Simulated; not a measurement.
# P8K8, BLYP: a self-consistent calculation at fixed positions

Program: an electronic-structure code (development build), plane waves with its own PAW datasets. The cell is strained, with displaced atoms. It was generated, and needn't be a real material.

## Input

Lengths are in Å, energies in eV and positions fractional. Keys for the starting density, mixing and convergence are left out.

```yaml
crystal:
  lattice:
    - [6.480187, -0.052614, 0.002236]
    - [-0.048696, 5.852783, -0.015012]
    - [0.003883, -0.028168, 11.017472]
  atoms:
    - { symbol: P, position: [0.354431, 0.177277, 0.270629] }
    - { symbol: P, position: [0.161761, 0.848145, 0.78904] }
    - { symbol: P, position: [0.838377, 0.354307, 0.713658] }
    - { symbol: P, position: [0.652442, 0.672991, 0.213588] }
    - { symbol: K, position: [0.389366, 0.889321, 0.045668] }
    - { symbol: K, position: [0.087072, 0.100575, 0.544131] }
    - { symbol: K, position: [0.884841, 0.610736, 0.966765] }
    - { symbol: K, position: [0.594399, 0.435824, 0.46766] }
    - { symbol: P, position: [0.45128, 0.41638, 0.152193] }
    - { symbol: P, position: [0.087815, 0.551353, 0.642659] }
    - { symbol: P, position: [0.947602, 0.093817, 0.844994] }
    - { symbol: P, position: [0.56122, 0.907067, 0.335748] }
    - { symbol: K, position: [0.147258, 0.628683, 0.343044] }
    - { symbol: K, position: [0.360797, 0.309774, 0.830783] }
    - { symbol: K, position: [0.652076, 0.857839, 0.672766] }
    - { symbol: K, position: [0.861727, 0.172839, 0.153398] }
kpoints:
  mp_grid: { grid: [3, 3, 2], shift: [0.5, 0.0, 0.5] }
magnetization:
  spin_polarized: false
scf:
  occupations: { method: fermi_dirac }
  lower_state_search: "off"
hamiltonian:
  pseudopotentials: { kind: paw }
  xc: blyp
total_charge: -2
basis:
  ecutwfc: 420
```

## Result

- Free energy: -18415.0786 eV per cell, -1150.9424 eV per atom (its zero depends on the PAW datasets)
- Energy extrapolated to zero smearing: -18414.9874 eV per cell
- Valence electrons: 114
- k-points at the start of the run: 9
- Spin: not polarised

Electrons near each atom are the smooth valence density's integral over a sphere (radii in Å: P 1.39, K 1.40). The spheres may overlap, only waves up to 11 Å⁻¹ are summed, and the values aren't ionic charges.

| Atom | Electrons |
|---|---|
| P 1 | 5.04 |
| P 2 | 4.81 |
| P 3 | 4.90 |
| P 4 | 5.20 |
| K 5 | 7.98 |
| K 6 | 7.97 |
| K 7 | 7.94 |
| K 8 | 7.93 |
| P 9 | 5.16 |
| P 10 | 4.76 |
| P 11 | 4.90 |
| P 12 | 5.00 |
| K 13 | 7.93 |
| K 14 | 7.94 |
| K 15 | 7.92 |
| K 16 | 7.92 |

Long-wave Fourier components of the smooth valence density, as its integral over the cell times exp(-iG·r), in electrons:

| h k l | d, Å | Re | Im |
|---|---|---|---|
| 0 0 1 | 11.017 | 0.83 | 0.45 |
| 1 0 0 | 6.479 | -0.60 | 0.11 |
| 0 1 0 | 5.852 | -1.35 | -0.82 |
| 1 0 1 | 5.587 | -0.83 | 11.3 |
| 1 0 -1 | 5.584 | -0.38 | -9.38 |
| 0 0 2 | 5.509 | -6.95 | -2.84 |
| 0 1 -1 | 5.179 | 1.18 | -1.01 |
| 0 1 1 | 5.157 | 4.71 | 4.90 |
| 1 -1 0 | 4.379 | 1.94 | -0.84 |
| 1 1 0 | 4.308 | -1.27 | -4.67 |
| 1 0 2 | 4.198 | 13.0 | 0.28 |
| 1 0 -2 | 4.196 | -7.89 | 1.01 |
| 1 -1 1 | 4.075 | -4.12 | 3.24 |
| 1 -1 -1 | 4.063 | -7.48 | -9.65 |

This state isn't known to be the ground state.
